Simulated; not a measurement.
# Ge2Mn6C2, a composed functional: a self-consistent calculation at fixed positions

Program: an electronic-structure code (development build), plane waves with its own PAW datasets. The cell matches entry 1534293 of the Crystallography Open Database, at 0.980 times its volume per atom.

## Input

Lengths are in Å, energies in eV and positions fractional. Keys for the starting density, mixing and convergence are left out.

```yaml
crystal:
  lattice:
    - [-2.67178691, 2.67178691, 4.00668713]
    - [2.67178691, -2.67178691, 4.00668713]
    - [2.67178691, 2.67178691, -4.00668713]
  atoms:
    - { symbol: Ge, position: [0.75, 0.25, 0.5] }
    - { symbol: Ge, position: [0.25, 0.75, 0.5] }
    - { symbol: Mn, position: [0.7, 0.2, 0.9] }
    - { symbol: Mn, position: [0.2, 0.3, 0.5] }
    - { symbol: Mn, position: [0.3, 0.8, 0.1] }
    - { symbol: Mn, position: [0.8, 0.7, 0.5] }
    - { symbol: C, position: [0.0, 0.0, 0.0] }
    - { symbol: C, position: [0.5, 0.5, 0.0] }
    - { symbol: Mn, position: [0.25, 0.25, 0.0] }
    - { symbol: Mn, position: [0.75, 0.75, 0.0] }
kpoints:
  mp_grid: { grid: [4, 4, 5], shift: [0.5, 0.5, 0.0] }
magnetization:
  spin_polarized: false
scf:
  occupations: { method: methfessel_paxton, width: 0.0162 }
  lower_state_search: "off"
hamiltonian:
  pseudopotentials: { kind: paw }
  xc:
    exchange: { pbe: { weight: 1.0, kappa: 0.803, mu: 0.1518 } }
    correlation: pbe
basis:
  ecutwfc: 420
```

## Result

- Free energy: -32268.6079 eV per cell, -3226.8608 eV per atom (its zero depends on the PAW datasets)
- Energy extrapolated to zero smearing: -32268.6079 eV per cell
- Valence electrons: 126
- k-points at the start of the run: 26
- Spin: not polarised

Electrons near each atom are the smooth valence density's integral over a sphere (radii in Å: Ge 1.40, Mn 1.40, C 1.06). The spheres may overlap, only waves up to 11 Å⁻¹ are summed, and the values aren't ionic charges.

| Atom | Electrons |
|---|---|
| Ge 1 | 13.19 |
| Ge 2 | 13.19 |
| Mn 3 | 15.19 |
| Mn 4 | 15.19 |
| Mn 5 | 15.19 |
| Mn 6 | 15.19 |
| C 7 | 4.23 |
| C 8 | 4.23 |
| Mn 9 | 15.03 |
| Mn 10 | 15.03 |

Long-wave Fourier components of the smooth valence density, as its integral over the cell times exp(-iG·r), in electrons:

| h k l | d, Å | Re | Im |
|---|---|---|---|
| 1 1 -1 | 4.007 | 7.77 | 0.00 |
| 0 0 1 | 3.779 | 2.99 | 0.00 |
| 1 -1 0 | 3.779 | 3.00 | 0.00 |
| 0 2 -1 | 2.749 | -0.89 | 0.00 |
| 1 1 0 | 2.749 | -0.87 | 0.00 |
| 1 1 -2 | 2.749 | -0.88 | 0.00 |
| 2 0 -1 | 2.749 | -0.89 | 0.00 |
| 1 -1 1 | 2.672 | 10.1 | 0.00 |
| 1 -1 -1 | 2.672 | 10.1 | 0.00 |
| 0 1 1 | 2.290 | 19.0 | 0.00 |
| 0 1 -2 | 2.290 | -19.0 | 0.00 |
| 1 0 1 | 2.290 | -19.0 | 0.00 |
| 1 0 -2 | 2.290 | 19.0 | 0.00 |
| 1 -2 0 | 2.290 | -19.0 | 0.00 |

This state isn't known to be the ground state.
